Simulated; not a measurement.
# Mn4Ge2F8, a composed functional +U: a self-consistent calculation at fixed positions

Program: an electronic-structure code (development build), plane waves with its own PAW datasets. The cell is a known structure type with other elements put in, at an estimated volume. It was generated, and needn't be a real material.

## Input

Lengths are in Å, energies in eV and positions fractional. Keys for the starting density, mixing and convergence are left out.

```yaml
crystal:
  lattice:
    - [5.556222, 0.0, 0.0]
    - [0.0, 9.79255, 0.0]
    - [0.0, 0.0, 3.119171]
  atoms:
    - { symbol: Mn, position: [0.0622, 0.3222, 0.5], spin: 4.5 }
    - { symbol: Mn, position: [0.9378, 0.6778, 0.5], spin: -4.5 }
    - { symbol: Mn, position: [0.5622, 0.1778, 0.5], spin: -4.5 }
    - { symbol: Mn, position: [0.4378, 0.8222, 0.5], spin: 4.5 }
    - { symbol: Ge, position: [0.0, 0.0, 0.0] }
    - { symbol: Ge, position: [0.5, 0.5, 0.0] }
    - { symbol: F, position: [0.2295, 0.0433, 0.5] }
    - { symbol: F, position: [0.7705, 0.9567, 0.5] }
    - { symbol: F, position: [0.7295, 0.4567, 0.5] }
    - { symbol: F, position: [0.2705, 0.5433, 0.5] }
    - { symbol: F, position: [0.3722, 0.3141, 0.0] }
    - { symbol: F, position: [0.6278, 0.6859, 0.0] }
    - { symbol: F, position: [0.8722, 0.1859, 0.0] }
    - { symbol: F, position: [0.1278, 0.8141, 0.0] }
kpoints:
  mp_grid: { grid: [3, 2, 6], shift: [0.5, 0.5, 0.0] }
magnetization:
  spin_polarized: true
scf:
  occupations: { method: cold, width: 0.2887 }
hamiltonian:
  pseudopotentials: { kind: paw }
  xc: { exchange: r2scan, correlation: pbe }
  hubbard:
    sites: [{ species: Mn, l: d, u_eff: 4.73 }]
    projectors: all-electron-ortho-atomic
basis:
  ecutwfc: 500
```

## Result

- Free energy: -30687.6741 eV per cell, -2191.9767 eV per atom (its zero depends on the PAW datasets)
- Energy extrapolated to zero smearing: -30687.6704 eV per cell
- Valence electrons: 144
- k-points at the start of the run: 8
- Spin: collinear
- Total spin moment of the cell: about 0.0 μB

Electrons near each atom are the smooth valence density's integral over a sphere (radii in Å: Mn 1.40, Ge 1.40, F 0.96). The spheres may overlap, only waves up to 11 Å⁻¹ are summed, and the values aren't ionic charges. The spin moments are the program's own, from other spheres that don't overlap.

| Atom | Electrons | Spin moment, μB |
|---|---|---|
| Mn 1 | 13.75 | 4.47 |
| Mn 2 | 13.75 | -4.47 |
| Mn 3 | 13.75 | -4.47 |
| Mn 4 | 13.75 | 4.47 |
| Ge 5 | 13.45 | 0.00 |
| Ge 6 | 13.45 | 0.00 |
| F 7 | 6.82 | 0.00 |
| F 8 | 6.82 | 0.00 |
| F 9 | 6.82 | 0.00 |
| F 10 | 6.82 | 0.00 |
| F 11 | 6.82 | 0.00 |
| F 12 | 6.82 | 0.00 |
| F 13 | 6.82 | 0.00 |
| F 14 | 6.82 | 0.00 |

Long-wave Fourier components of the smooth valence density, as its integral over the cell times exp(-iG·r), in electrons:

| h k l | d, Å | Re | Im |
|---|---|---|---|
| 0 2 0 | 4.896 | -3.24 | 0.00 |
| 1 1 0 | 4.832 | 13.0 | 0.00 |
| 1 -1 0 | 4.832 | 13.0 | 0.00 |
| 1 2 0 | 3.674 | 13.7 | 0.00 |
| 1 -2 0 | 3.674 | -13.7 | 0.00 |
| 0 0 1 | 3.119 | -22.1 | 0.00 |
| 1 3 0 | 2.814 | 42.6 | 0.00 |
| 1 -3 0 | 2.814 | 42.6 | 0.00 |
| 2 0 0 | 2.778 | 25.3 | 0.00 |
| 2 1 0 | 2.673 | -6.86 | 0.00 |
| 2 -1 0 | 2.673 | 6.86 | 0.00 |
| 0 2 1 | 2.631 | 9.89 | 0.00 |
| 0 2 -1 | 2.631 | 9.89 | 0.00 |
| 1 1 1 | 2.621 | 36.0 | 0.00 |

This state isn't known to be the ground state.
